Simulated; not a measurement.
# Tm2SO2, r2SCAN: a self-consistent calculation at fixed positions

Program: an electronic-structure code (development build), plane waves with its own PAW datasets. The cell is a crystal's, with a point defect. It was generated, and needn't be a real material.

## Input

Lengths are in Å, energies in eV and positions fractional. Keys for the starting density, mixing and convergence are left out.

```yaml
crystal:
  lattice:
    - [3.83737, 0.108569, 0.03982]
    - [-1.824661, 3.230914, -0.007289]
    - [0.06948, 0.025429, 6.631164]
  atoms:
    - { symbol: Tm, position: [0.357088, 0.675572, 0.312051] }
    - { symbol: S, position: [0.645259, 0.320073, 0.685098] }
    - { symbol: Tm, position: [0.021588, 0.03996, 0.002086] }
    - { symbol: O, position: [0.348736, 0.69067, 0.659273] }
    - { symbol: O, position: [0.686824, 0.325569, 0.374335] }
kpoints:
  mp_grid: { grid: [5, 6, 3], shift: [0.5, 0.5, 0.0] }
magnetization:
  spin_polarized: false
scf:
  occupations: { method: fermi_dirac }
  lower_state_search: standard
hamiltonian:
  pseudopotentials: { kind: paw }
  xc: r2scan
basis:
  ecutwfc: 500
```

## Result

- Free energy: -27885.6664 eV per cell, -5577.1333 eV per atom (its zero depends on the PAW datasets)
- Energy extrapolated to zero smearing: -27885.3874 eV per cell
- Valence electrons: 64
- k-points at the start of the run: 45
- Spin: not polarised

Electrons near each atom are the smooth valence density's integral over a sphere (radii in Å: Tm 1.40, S 1.32, O 0.95). The spheres may overlap, only waves up to 11 Å⁻¹ are summed, and the values aren't ionic charges.

| Atom | Electrons |
|---|---|
| Tm 1 | 21.20 |
| S 2 | 5.21 |
| Tm 3 | 20.93 |
| O 4 | 5.51 |
| O 5 | 5.69 |

Long-wave Fourier components of the smooth valence density, as its integral over the cell times exp(-iG·r), in electrons:

| h k l | d, Å | Re | Im |
|---|---|---|---|
| 0 0 1 | 6.630 | 3.88 | -14.2 |
| 1 0 0 | 3.394 | -0.37 | -12.5 |
| 0 0 2 | 3.315 | 0.71 | 9.62 |
| 0 1 0 | 3.281 | 3.37 | 8.12 |
| 1 -1 0 | 3.230 | 2.54 | 14.6 |
| 1 0 1 | 3.048 | 15.4 | 7.44 |
| 1 0 -1 | 2.995 | 29.8 | -5.75 |
| 0 1 1 | 2.949 | 29.3 | -2.33 |
| 0 1 -1 | 2.933 | 11.8 | -13.3 |
| 1 -1 1 | 2.920 | 31.2 | 2.46 |
| 1 -1 -1 | 2.888 | 11.9 | -7.20 |
| 1 0 2 | 2.398 | 23.2 | 0.85 |
| 1 0 -2 | 2.346 | 18.8 | 11.4 |
| 0 1 2 | 2.340 | 15.3 | -17.0 |

This state isn't known to be the ground state.
